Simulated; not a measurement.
# I2O4Sr2Bi2, r2SCAN: a self-consistent calculation at fixed positions

Program: an electronic-structure code (development build), plane waves with its own PAW datasets. The cell matches entry 1533335 of the Crystallography Open Database, at 0.978 times its volume per atom.

## Input

Lengths are in Å, energies in eV and positions fractional. Keys for the starting density, mixing and convergence are left out.

```yaml
crystal:
  lattice:
    - [5.829208, 0.0, 0.0]
    - [2.914604, -6.717541, 0.0]
    - [0.0, 0.0, -5.694206]
  atoms:
    - { symbol: I, position: [0.7445, 0.511, 0.75] }
    - { symbol: I, position: [0.2555, 0.489, 0.25] }
    - { symbol: O, position: [0.247, 0.0, 0.0] }
    - { symbol: O, position: [0.753, 0.0, 0.5] }
    - { symbol: O, position: [0.753, 0.0, 0.0] }
    - { symbol: O, position: [0.247, 0.0, 0.5] }
    - { symbol: Sr, position: [0.405, 0.19, 0.75] }
    - { symbol: Sr, position: [0.595, 0.81, 0.25] }
    - { symbol: Bi, position: [0.0739, 0.8522, 0.75] }
    - { symbol: Bi, position: [0.9261, 0.1478, 0.25] }
kpoints:
  mp_grid: { grid: [4, 3, 3], shift: [0.0, 0.0, 0.0] }
magnetization:
  spin_polarized: false
scf:
  occupations: { method: fermi_dirac }
  lower_state_search: "off"
hamiltonian:
  pseudopotentials: { kind: paw }
  xc: r2scan
basis:
  ecutwfc: 500
```

## Result

- Free energy: -49272.2108 eV per cell, -4927.2211 eV per atom (its zero depends on the PAW datasets)
- Energy extrapolated to zero smearing: -49272.2108 eV per cell
- Valence electrons: 108
- k-points at the start of the run: 14
- Spin: not polarised

Electrons near each atom are the smooth valence density's integral over a sphere (radii in Å: I 1.40, O 0.95, Sr 1.40, Bi 1.40). The spheres may overlap, only waves up to 11 Å⁻¹ are summed, and the values aren't ionic charges.

| Atom | Electrons |
|---|---|
| I 1 | 15.17 |
| I 2 | 15.17 |
| O 3 | 5.70 |
| O 4 | 5.70 |
| O 5 | 5.70 |
| O 6 | 5.70 |
| Sr 7 | 8.13 |
| Sr 8 | 8.13 |
| Bi 9 | 12.70 |
| Bi 10 | 12.70 |

Long-wave Fourier components of the smooth valence density, as its integral over the cell times exp(-iG·r), in electrons:

| h k l | d, Å | Re | Im |
|---|---|---|---|
| 0 1 0 | 6.718 | 14.2 | 0.00 |
| 1 0 0 | 5.348 | 8.06 | 0.00 |
| 1 1 0 | 5.348 | 8.06 | 0.00 |
| 0 1 1 | 4.344 | -6.53 | 0.00 |
| 0 1 -1 | 4.344 | 6.53 | 0.00 |
| 1 0 1 | 3.898 | -8.97 | 0.00 |
| 1 0 -1 | 3.898 | 8.97 | 0.00 |
| 1 1 1 | 3.898 | 8.97 | 0.00 |
| 1 1 -1 | 3.898 | -8.97 | 0.00 |
| 1 2 0 | 3.551 | 8.19 | 0.00 |
| 1 -1 0 | 3.551 | 8.19 | 0.00 |
| 0 2 0 | 3.359 | 28.7 | 0.00 |
| 1 2 1 | 3.013 | -45.0 | 0.00 |
| 1 2 -1 | 3.013 | 45.0 | 0.00 |

This state isn't known to be the ground state.
